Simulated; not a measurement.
# P6Sr2, PBE: a self-consistent calculation at fixed positions

Program: an electronic-structure code (development build), plane waves with its own PAW datasets. The cell matches entry 1531295 of the Crystallography Open Database, at 0.980 times its volume per atom.

## Input

Lengths are in Å, energies in eV and positions fractional. Keys for the starting density, mixing and convergence are left out.

```yaml
crystal:
  lattice:
    - [4.569218, 3.620009, 0.0]
    - [4.569218, -3.620009, 0.0]
    - [2.249422, 0.0, -5.185683]
  atoms:
    - { symbol: P, position: [0.0105, 0.0105, 0.6906] }
    - { symbol: P, position: [0.9895, 0.9895, 0.3094] }
    - { symbol: Sr, position: [0.3382, 0.3382, 0.8523] }
    - { symbol: Sr, position: [0.6618, 0.6618, 0.1477] }
    - { symbol: P, position: [0.3964, 0.8844, 0.6795] }
    - { symbol: P, position: [0.1156, 0.6036, 0.3205] }
    - { symbol: P, position: [0.6036, 0.1156, 0.3205] }
    - { symbol: P, position: [0.8844, 0.3964, 0.6795] }
kpoints:
  mp_grid: { grid: [4, 4, 4], shift: [0.0, 0.0, 0.0] }
magnetization:
  spin_polarized: false
scf:
  occupations: { method: gaussian, width: 0.0182 }
  lower_state_search: "off"
hamiltonian:
  pseudopotentials: { kind: paw }
  xc: pbe
total_charge: -2
basis:
  ecutwfc: 420
```

## Result

- Free energy: -11608.7956 eV per cell, -1451.0994 eV per atom (its zero depends on the PAW datasets)
- Energy extrapolated to zero smearing: -11608.7947 eV per cell
- Valence electrons: 52
- k-points at the start of the run: 24
- Spin: not polarised

Electrons near each atom are the smooth valence density's integral over a sphere (radii in Å: P 1.39, Sr 1.40). The spheres may overlap, only waves up to 11 Å⁻¹ are summed, and the values aren't ionic charges.

| Atom | Electrons |
|---|---|
| P 1 | 4.98 |
| P 2 | 4.98 |
| Sr 3 | 8.20 |
| Sr 4 | 8.20 |
| P 5 | 4.87 |
| P 6 | 4.87 |
| P 7 | 4.87 |
| P 8 | 4.87 |

Long-wave Fourier components of the smooth valence density, as its integral over the cell times exp(-iG·r), in electrons:

| h k l | d, Å | Re | Im |
|---|---|---|---|
| 0 1 0 | 5.479 | -0.99 | 0.00 |
| 1 0 0 | 5.479 | -0.99 | 0.00 |
| 0 0 1 | 5.186 | 0.16 | 0.00 |
| 0 1 1 | 4.378 | 2.79 | 0.00 |
| 1 0 1 | 4.378 | 2.79 | 0.00 |
| 1 1 0 | 4.192 | -2.06 | 0.00 |
| 1 1 1 | 4.171 | -2.29 | 0.00 |
| 1 -1 0 | 3.620 | 6.12 | 0.00 |
| 0 1 -1 | 3.356 | -11.8 | 0.00 |
| 1 0 -1 | 3.356 | -11.8 | 0.00 |
| 1 -1 1 | 2.968 | 7.22 | 0.00 |
| 1 -1 -1 | 2.968 | 7.22 | 0.00 |
| 1 2 1 | 2.780 | 4.69 | 0.00 |
| 2 1 1 | 2.780 | 4.69 | 0.00 |

This state isn't known to be the ground state.
